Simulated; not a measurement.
# La2Mg4, a composed functional: a self-consistent calculation at fixed positions

Program: an electronic-structure code (development build), plane waves with its own PAW datasets. The cell is a known structure type with other elements put in, then strained and with its atoms displaced. It was generated, and needn't be a real material.

## Input

Lengths are in Å, energies in eV and positions fractional. Keys for the starting density, mixing and convergence are left out.

```yaml
crystal:
  lattice:
    - [0.03874, 4.41338, 4.32728]
    - [4.232379, 0.148084, 4.217937]
    - [4.31867, 4.390328, 0.061793]
  atoms:
    - { symbol: La, position: [0.994649, 0.970828, 0.010996] }
    - { symbol: La, position: [0.290945, 0.269466, 0.170635] }
    - { symbol: Mg, position: [0.640245, 0.63662, 0.648556] }
    - { symbol: Mg, position: [0.146683, 0.613202, 0.641726] }
    - { symbol: Mg, position: [0.66611, 0.636927, 0.091368] }
    - { symbol: Mg, position: [0.596344, 0.121787, 0.628686] }
kpoints:
  mp_grid: { grid: [2, 2, 2], shift: [0, 0, 0] }
magnetization:
  spin_polarized: false
scf:
  occupations: { method: fermi_dirac }
hamiltonian:
  pseudopotentials: { kind: paw }
  xc:
    exchange: pbe
    correlation: pbe
    exx: [{ coeff: 0.336, omega: 0.451 }, { coeff: 0.043 }]
basis:
  ecutwfc: 420
```

## Result

The hybrid ran on the mesh above. Its free energy and density were then corrected to a 4×4×4 mesh, by adding the change that a PBE run showed between the two meshes.

- Free energy: -20208.5004 eV per cell, -3368.0834 eV per atom (its zero depends on the PAW datasets)
- Valence electrons: 62
- k-points at the start of the run: 8
- Spin: not polarised

Electrons near each atom are the smooth valence density's integral over a sphere (radii in Å: La 1.40, Mg 1.40). The spheres may overlap, only waves up to 11 Å⁻¹ are summed, and the values aren't ionic charges.

| Atom | Electrons |
|---|---|
| La 1 | 8.21 |
| La 2 | 8.23 |
| Mg 3 | 9.03 |
| Mg 4 | 9.02 |
| Mg 5 | 9.04 |
| Mg 6 | 9.03 |

Long-wave Fourier components of the smooth valence density, as its integral over the cell times exp(-iG·r), in electrons:

| h k l | d, Å | Re | Im |
|---|---|---|---|
| 1 1 1 | 5.029 | -4.66 | -5.10 |
| 1 0 0 | 4.971 | -6.27 | 5.33 |
| 0 0 1 | 4.935 | 1.55 | 8.27 |
| 0 1 0 | 4.804 | -5.36 | 6.84 |
| 1 0 1 | 4.324 | 1.88 | -1.70 |
| 0 1 1 | 4.255 | -2.74 | -1.49 |
| 1 1 0 | 4.239 | -4.90 | 4.15 |
| 2 1 1 | 3.090 | 8.05 | 5.03 |
| 1 1 2 | 3.078 | 7.75 | 4.38 |
| 1 0 -1 | 3.021 | 7.35 | 2.95 |
| 1 -1 0 | 2.989 | 7.75 | -2.16 |
| 1 2 1 | 2.985 | 8.00 | 0.47 |
| 0 1 -1 | 2.968 | 6.92 | 2.26 |
| 2 1 2 | 2.647 | 5.98 | -17.8 |

This state isn't known to be the ground state.
